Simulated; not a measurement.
# Cs2F2O4S2, PBE: a self-consistent calculation at fixed positions

Program: an electronic-structure code (development build), plane waves with its own PAW datasets. The cell is a known structure type with other elements put in, then strained and with its atoms displaced. It was generated, and needn't be a real material.

## Input

Lengths are in Å, energies in eV and positions fractional. Keys for the starting density, mixing and convergence are left out.

```yaml
crystal:
  lattice:
    - [7.31208, -0.020916, 0.036386]
    - [-0.01711, 5.962366, 0.009329]
    - [-1.430775, 0.011514, 4.696699]
  atoms:
    - { symbol: Cs, position: [0.279631, 0.229688, 0.132029] }
    - { symbol: Cs, position: [0.707351, 0.730379, 0.88635] }
    - { symbol: F, position: [0.84319, 0.20768, 0.746974] }
    - { symbol: F, position: [0.14046, 0.736334, 0.23317] }
    - { symbol: O, position: [0.704185, 0.027101, 0.345701] }
    - { symbol: O, position: [0.317048, 0.543273, 0.65778] }
    - { symbol: O, position: [0.311049, 0.952973, 0.687099] }
    - { symbol: O, position: [0.692573, 0.435206, 0.321021] }
    - { symbol: S, position: [0.841819, 0.217952, 0.407395] }
    - { symbol: S, position: [0.159651, 0.728503, 0.585023] }
kpoints:
  mp_grid: { grid: [3, 3, 4], shift: [0.0, 0.0, 0.0] }
magnetization:
  spin_polarized: false
scf:
  occupations: { method: fermi_dirac }
  lower_state_search: "off"
hamiltonian:
  pseudopotentials: { kind: paw }
  xc: pbe
basis:
  ecutwfc: 420
```

## Result

- Free energy: -17032.0730 eV per cell, -1703.2073 eV per atom (its zero depends on the PAW datasets)
- Energy extrapolated to zero smearing: -17032.0730 eV per cell
- Valence electrons: 68
- k-points at the start of the run: 19
- Spin: not polarised

Electrons near each atom are the smooth valence density's integral over a sphere (radii in Å: Cs 1.40, F 0.96, O 0.95, S 1.32). The spheres may overlap, only waves up to 11 Å⁻¹ are summed, and the values aren't ionic charges.

| Atom | Electrons |
|---|---|
| Cs 1 | 6.71 |
| Cs 2 | 6.73 |
| F 3 | 6.77 |
| F 4 | 6.74 |
| O 5 | 5.88 |
| O 6 | 5.76 |
| O 7 | 5.61 |
| O 8 | 5.66 |
| S 9 | 7.29 |
| S 10 | 6.74 |

Long-wave Fourier components of the smooth valence density, as its integral over the cell times exp(-iG·r), in electrons:

| h k l | d, Å | Re | Im |
|---|---|---|---|
| 1 0 0 | 7.005 | 1.80 | 0.59 |
| 0 1 0 | 5.962 | 1.83 | 0.21 |
| 0 0 1 | 4.704 | -8.68 | -0.40 |
| 1 0 -1 | 4.556 | -4.84 | 0.89 |
| 1 -1 0 | 4.551 | -10.1 | 1.87 |
| 1 1 0 | 4.530 | 12.5 | 1.89 |
| 0 1 1 | 3.699 | -2.88 | 2.29 |
| 0 1 -1 | 3.687 | 2.30 | -0.24 |
| 1 -1 -1 | 3.631 | 20.2 | -3.35 |
| 1 1 -1 | 3.610 | -20.0 | -3.89 |
| 2 0 0 | 3.503 | -27.4 | 0.25 |
| 1 0 1 | 3.472 | 3.56 | -2.00 |
| 2 0 -1 | 3.299 | 20.7 | -1.56 |
| 2 -1 0 | 3.026 | -14.9 | 1.47 |

This state isn't known to be the ground state.
